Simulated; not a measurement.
# GaO2CuPt3Y, r2SCAN: a self-consistent calculation at fixed positions

Program: an electronic-structure code (development build), plane waves with its own PAW datasets. The cell is a stack of two films. It was generated, and needn't be a real material.

## Input

Lengths are in Å, energies in eV and positions fractional. Keys for the starting density, mixing and convergence are left out.

```yaml
crystal:
  lattice:
    - [3.600675, -0.054941, 0.112974]
    - [0.678124, 5.649145, -0.027466]
    - [0.200807, -0.05642, 6.405807]
  atoms:
    - { symbol: Ga, position: [0.878679, 0.691254, 0.063151] }
    - { symbol: O, position: [0.77702, 0.896584, 0.281915] }
    - { symbol: O, position: [0.431901, 0.5584, 0.20999] }
    - { symbol: Cu, position: [0.577182, 0.234554, 0.251934] }
    - { symbol: Pt, position: [0.10858, 0.868287, 0.815899] }
    - { symbol: Pt, position: [0.581762, 0.099847, 0.544511] }
    - { symbol: Pt, position: [0.078794, 0.359221, 0.80307] }
    - { symbol: "Y", position: [0.608175, 0.628365, 0.543919] }
kpoints:
  mp_grid: { grid: [5, 3, 3], shift: [0.5, 0.0, 0.5] }
magnetization:
  spin_polarized: false
scf:
  occupations: { method: gaussian, width: 0.155 }
  lower_state_search: "off"
hamiltonian:
  pseudopotentials: { kind: paw }
  xc: r2scan
basis:
  ecutwfc: 500
```

## Result

- Free energy: -53027.1576 eV per cell, -6628.3947 eV per atom (its zero depends on the PAW datasets)
- Energy extrapolated to zero smearing: -53027.1318 eV per cell
- Valence electrons: 109
- k-points at the start of the run: 23
- Spin: not polarised

Electrons near each atom are the smooth valence density's integral over a sphere (radii in Å: Ga 1.40, O 0.95, Cu 1.40, Pt 1.40, Y 1.40). The spheres may overlap, only waves up to 11 Å⁻¹ are summed, and the values aren't ionic charges.

| Atom | Electrons |
|---|---|
| Ga 1 | 13.21 |
| O 2 | 5.77 |
| O 3 | 5.68 |
| Cu 4 | 19.43 |
| Pt 5 | 17.33 |
| Pt 6 | 17.43 |
| Pt 7 | 16.99 |
| Y 8 | 9.05 |

Long-wave Fourier components of the smooth valence density, as its integral over the cell times exp(-iG·r), in electrons:

| h k l | d, Å | Re | Im |
|---|---|---|---|
| 0 0 1 | 6.396 | -1.42 | 3.46 |
| 0 1 0 | 5.658 | 4.09 | -4.79 |
| 0 1 -1 | 4.273 | -4.65 | 10.2 |
| 0 1 1 | 4.204 | -16.7 | 15.0 |
| 1 0 0 | 3.576 | -5.36 | 13.0 |
| 1 0 1 | 3.210 | 47.4 | 18.8 |
| 0 0 2 | 3.198 | -19.1 | -0.12 |
| 1 1 0 | 3.177 | -3.75 | 24.3 |
| 1 0 -1 | 3.039 | 4.41 | -35.5 |
| 1 1 1 | 2.901 | 18.5 | -7.73 |
| 1 -1 0 | 2.889 | -4.97 | -14.8 |
| 0 2 0 | 2.829 | -16.1 | -1.51 |
| 0 1 -2 | 2.804 | -2.37 | 10.9 |
| 1 1 -1 | 2.792 | -20.5 | 3.20 |

This state isn't known to be the ground state.
